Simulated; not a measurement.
# Ti4O6, a composed functional +U: a self-consistent calculation at fixed positions

Program: an electronic-structure code (development build), plane waves with its own PAW datasets. The cell is strained, with displaced atoms. It was generated, and needn't be a real material.

## Input

Lengths are in Å, energies in eV and positions fractional. Keys for the starting density, mixing and convergence are left out.

```yaml
crystal:
  lattice:
    - [5.36643433, -0.06921012, 0.02998152]
    - [2.87818041, 4.62142702, -0.05132104]
    - [2.9391, 1.54649661, 4.27399225]
  atoms:
    - { symbol: Ti, position: [0.08719782, 0.11053587, 0.09070742], spin: 1.0 }
    - { symbol: Ti, position: [0.38048025, 0.40220138, 0.41542712], spin: 1.0 }
    - { symbol: Ti, position: [0.89568951, 0.90451563, 0.89557642], spin: 1.0 }
    - { symbol: Ti, position: [0.59932348, 0.61320463, 0.57625841], spin: 1.0 }
    - { symbol: O, position: [0.7025724, 0.77676699, 0.26877995] }
    - { symbol: O, position: [0.25691901, 0.69266972, 0.80878987] }
    - { symbol: O, position: [0.80988454, 0.24519751, 0.70458653] }
    - { symbol: O, position: [0.30283708, 0.19972122, 0.75095918] }
    - { symbol: O, position: [0.73086683, 0.29800818, 0.2177632] }
    - { symbol: O, position: [0.1955829, 0.74683556, 0.31111543] }
kpoints:
  mp_grid: { grid: [4, 4, 4], shift: [0.5, 0.5, 0.0] }
magnetization:
  spin_polarized: true
scf:
  occupations: { method: gaussian, width: 0.1029 }
hamiltonian:
  pseudopotentials: { kind: paw }
  xc: { exchange: r2scan, correlation: pbesol }
  hubbard:
    projectors: all-electron-ortho-atomic
    sites: [{ species: Ti, l: d, u_eff: 3.94 }]
basis:
  ecutwfc: 500
```

## Result

- Free energy: -13424.6295 eV per cell, -1342.4630 eV per atom (its zero depends on the PAW datasets)
- Energy extrapolated to zero smearing: -13424.6295 eV per cell
- Valence electrons: 84
- k-points at the start of the run: 32
- Spin: collinear
- Total spin moment of the cell: about 0.0 μB

Electrons near each atom are the smooth valence density's integral over a sphere (radii in Å: Ti 1.40, O 0.95). The spheres may overlap, only waves up to 11 Å⁻¹ are summed, and the values aren't ionic charges. The spin moments are the program's own, from other spheres that don't overlap.

| Atom | Electrons | Spin moment, μB |
|---|---|---|
| Ti 1 | 14.79 | -0.26 |
| Ti 2 | 15.64 | 0.22 |
| Ti 3 | 14.67 | 0.27 |
| Ti 4 | 15.89 | -0.18 |
| O 5 | 6.78 | 0.00 |
| O 6 | 6.33 | 0.00 |
| O 7 | 6.26 | 0.00 |
| O 8 | 6.54 | 0.00 |
| O 9 | 6.39 | 0.00 |
| O 10 | 6.25 | 0.00 |

Long-wave Fourier components of the smooth valence density, as its integral over the cell times exp(-iG·r), in electrons:

| h k l | d, Å | Re | Im |
|---|---|---|---|
| 1 1 1 | 4.476 | 0.37 | -0.05 |
| 0 1 0 | 4.389 | -0.76 | 0.10 |
| 0 0 1 | 4.280 | -2.20 | 0.22 |
| 1 0 0 | 4.258 | 0.46 | -0.16 |
| 1 0 1 | 3.817 | 21.4 | 0.53 |
| 0 1 1 | 3.758 | 21.0 | 0.26 |
| 1 1 0 | 3.723 | 18.5 | 0.29 |
| 1 2 1 | 2.722 | -29.7 | -0.82 |
| 1 1 2 | 2.703 | -27.5 | -0.61 |
| 2 1 1 | 2.679 | -28.6 | -1.36 |
| 1 -1 0 | 2.654 | 18.2 | 2.44 |
| 0 1 -1 | 2.652 | 17.1 | -3.13 |
| 1 0 -1 | 2.574 | 16.4 | -0.49 |
| 2 1 2 | 2.324 | 0.64 | -0.15 |

This state isn't known to be the ground state.
